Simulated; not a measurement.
# Si4N6Cs2, a composed functional: a self-consistent calculation at fixed positions

Program: an electronic-structure code (development build), plane waves with its own PAW datasets. The cell is disordered. It was generated, and needn't be a real material.

## Input

Lengths are in Å, energies in eV and positions fractional. Keys for the starting density, mixing and convergence are left out.

```yaml
crystal:
  lattice:
    - [5.244339, -0.105006, -0.206922]
    - [0.070253, 6.372238, -0.167052]
    - [-0.42941, 0.615751, 5.723759]
  atoms:
    - { symbol: Si, position: [0.162464, 0.74348, 0.284166] }
    - { symbol: Si, position: [0.369577, 0.063326, 0.781365] }
    - { symbol: Si, position: [0.80083, 0.76813, 0.031718] }
    - { symbol: Si, position: [0.725356, 0.995045, 0.624663] }
    - { symbol: "N", position: [0.666191, 0.264756, 0.78967] }
    - { symbol: "N", position: [0.810705, 0.447628, 0.60038] }
    - { symbol: "N", position: [0.520209, 0.213316, 0.05303] }
    - { symbol: "N", position: [0.584934, 0.394342, 0.266163] }
    - { symbol: "N", position: [0.009808, 0.091374, 0.85072] }
    - { symbol: "N", position: [0.828282, 0.719124, 0.522096] }
    - { symbol: Cs, position: [0.298009, 0.587271, 0.800595] }
    - { symbol: Cs, position: [0.08649, 0.220063, 0.3074] }
kpoints:
  mp_grid: { grid: [4, 3, 3], shift: [0.0, 0.0, 0.5] }
magnetization:
  spin_polarized: false
scf:
  occupations: { method: fermi_dirac }
  lower_state_search: "off"
hamiltonian:
  pseudopotentials: { kind: paw }
  xc: { exchange: b88, correlation: lda }
basis:
  ecutwfc: 420
```

## Result

- Free energy: -16454.4480 eV per cell, -1371.2040 eV per atom (its zero depends on the PAW datasets)
- Energy extrapolated to zero smearing: -16454.3587 eV per cell
- Valence electrons: 64
- k-points at the start of the run: 19
- Spin: not polarised

Electrons near each atom are the smooth valence density's integral over a sphere (radii in Å: Si 1.40, N 1.02, Cs 1.40). The spheres may overlap, only waves up to 11 Å⁻¹ are summed, and the values aren't ionic charges.

| Atom | Electrons |
|---|---|
| Si 1 | 3.14 |
| Si 2 | 3.80 |
| Si 3 | 3.10 |
| Si 4 | 3.74 |
| N 5 | 4.73 |
| N 6 | 4.48 |
| N 7 | 4.66 |
| N 8 | 4.41 |
| N 9 | 4.71 |
| N 10 | 4.63 |
| Cs 11 | 6.86 |
| Cs 12 | 6.84 |

Long-wave Fourier components of the smooth valence density, as its integral over the cell times exp(-iG·r), in electrons:

| h k l | d, Å | Re | Im |
|---|---|---|---|
| 0 1 0 | 6.354 | -3.02 | -9.56 |
| 0 0 1 | 5.716 | -0.08 | 6.65 |
| 1 0 0 | 5.214 | 1.18 | 6.20 |
| 0 1 1 | 4.428 | 2.57 | -3.43 |
| 1 0 -1 | 4.094 | -3.29 | -4.94 |
| 0 1 -1 | 4.091 | 6.32 | -6.24 |
| 1 1 0 | 4.034 | 6.06 | 2.58 |
| 1 -1 0 | 4.028 | 2.21 | -6.32 |
| 1 0 1 | 3.648 | -8.20 | -5.14 |
| 1 -1 -1 | 3.533 | 3.03 | 6.29 |
| 1 1 -1 | 3.357 | 6.38 | 2.62 |
| 1 1 1 | 3.237 | 4.20 | 8.32 |
| 0 2 0 | 3.177 | -6.70 | -4.74 |
| 1 -1 1 | 3.096 | -3.60 | -3.52 |

This state isn't known to be the ground state.
